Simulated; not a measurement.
# Sn4Pd4Ce4, PBEsol: a self-consistent calculation at fixed positions

Program: an electronic-structure code (development build), plane waves with its own PAW datasets. The cell is strained, with displaced atoms. It was generated, and needn't be a real material.

## Input

Lengths are in Å, energies in eV and positions fractional. Keys for the starting density, mixing and convergence are left out.

```yaml
crystal:
  lattice:
    - [7.263321, -0.165846, -0.024813]
    - [-0.103475, 4.774909, 0.012978]
    - [-0.026271, 0.022022, 7.974017]
  atoms:
    - { symbol: Sn, position: [0.271725, 0.210569, 0.456469] }
    - { symbol: Sn, position: [0.205977, 0.744484, 0.909288] }
    - { symbol: Sn, position: [0.801347, 0.239871, 0.118633] }
    - { symbol: Sn, position: [0.695663, 0.742073, 0.598847] }
    - { symbol: Pd, position: [0.205589, 0.288404, 0.084218] }
    - { symbol: Pd, position: [0.294967, 0.761109, 0.619759] }
    - { symbol: Pd, position: [0.695455, 0.221298, 0.398894] }
    - { symbol: Pd, position: [0.837093, 0.667746, 0.899447] }
    - { symbol: Ce, position: [0.025188, 0.260381, 0.693973] }
    - { symbol: Ce, position: [0.505397, 0.753215, 0.182763] }
    - { symbol: Ce, position: [0.542068, 0.250795, 0.822734] }
    - { symbol: Ce, position: [0.013479, 0.77611, 0.30622] }
kpoints:
  mp_grid: { grid: [3, 4, 3], shift: [0.0, 0.5, 0.5] }
magnetization:
  spin_polarized: false
scf:
  occupations: { method: fermi_dirac }
  lower_state_search: "off"
hamiltonian:
  pseudopotentials: { kind: paw }
  xc: pbesol
basis:
  ecutwfc: 420
```

## Result

- Free energy: -77371.4941 eV per cell, -6447.6245 eV per atom (its zero depends on the PAW datasets)
- Energy extrapolated to zero smearing: -77371.0910 eV per cell
- Valence electrons: 176
- k-points at the start of the run: 18
- Spin: not polarised

Electrons near each atom are the smooth valence density's integral over a sphere (radii in Å: Sn 1.40, Pd 1.40, Ce 1.40). The spheres may overlap, only waves up to 11 Å⁻¹ are summed, and the values aren't ionic charges.

| Atom | Electrons |
|---|---|
| Sn 1 | 12.56 |
| Sn 2 | 12.62 |
| Sn 3 | 12.61 |
| Sn 4 | 12.40 |
| Pd 5 | 17.29 |
| Pd 6 | 17.51 |
| Pd 7 | 17.40 |
| Pd 8 | 17.40 |
| Ce 9 | 9.46 |
| Ce 10 | 9.31 |
| Ce 11 | 9.36 |
| Ce 12 | 9.34 |

Long-wave Fourier components of the smooth valence density, as its integral over the cell times exp(-iG·r), in electrons:

| h k l | d, Å | Re | Im |
|---|---|---|---|
| 0 0 1 | 7.974 | 1.38 | 5.05 |
| 1 0 0 | 7.258 | 4.73 | -2.36 |
| 1 0 -1 | 5.385 | 8.12 | -0.84 |
| 1 0 1 | 5.350 | 20.9 | 0.09 |
| 0 1 0 | 4.771 | -3.88 | -1.18 |
| 0 1 1 | 4.104 | -41.3 | -5.44 |
| 0 1 -1 | 4.085 | 14.6 | 7.69 |
| 1 -1 0 | 4.071 | -9.18 | -3.89 |
| 0 0 2 | 3.987 | 14.2 | -4.40 |
| 1 1 0 | 3.908 | -1.10 | -2.65 |
| 1 -1 -1 | 3.638 | -3.54 | -1.60 |
| 2 0 0 | 3.629 | -48.2 | -5.70 |
| 1 -1 1 | 3.614 | 11.6 | -2.75 |
| 1 1 1 | 3.510 | -3.95 | -1.56 |

This state isn't known to be the ground state.
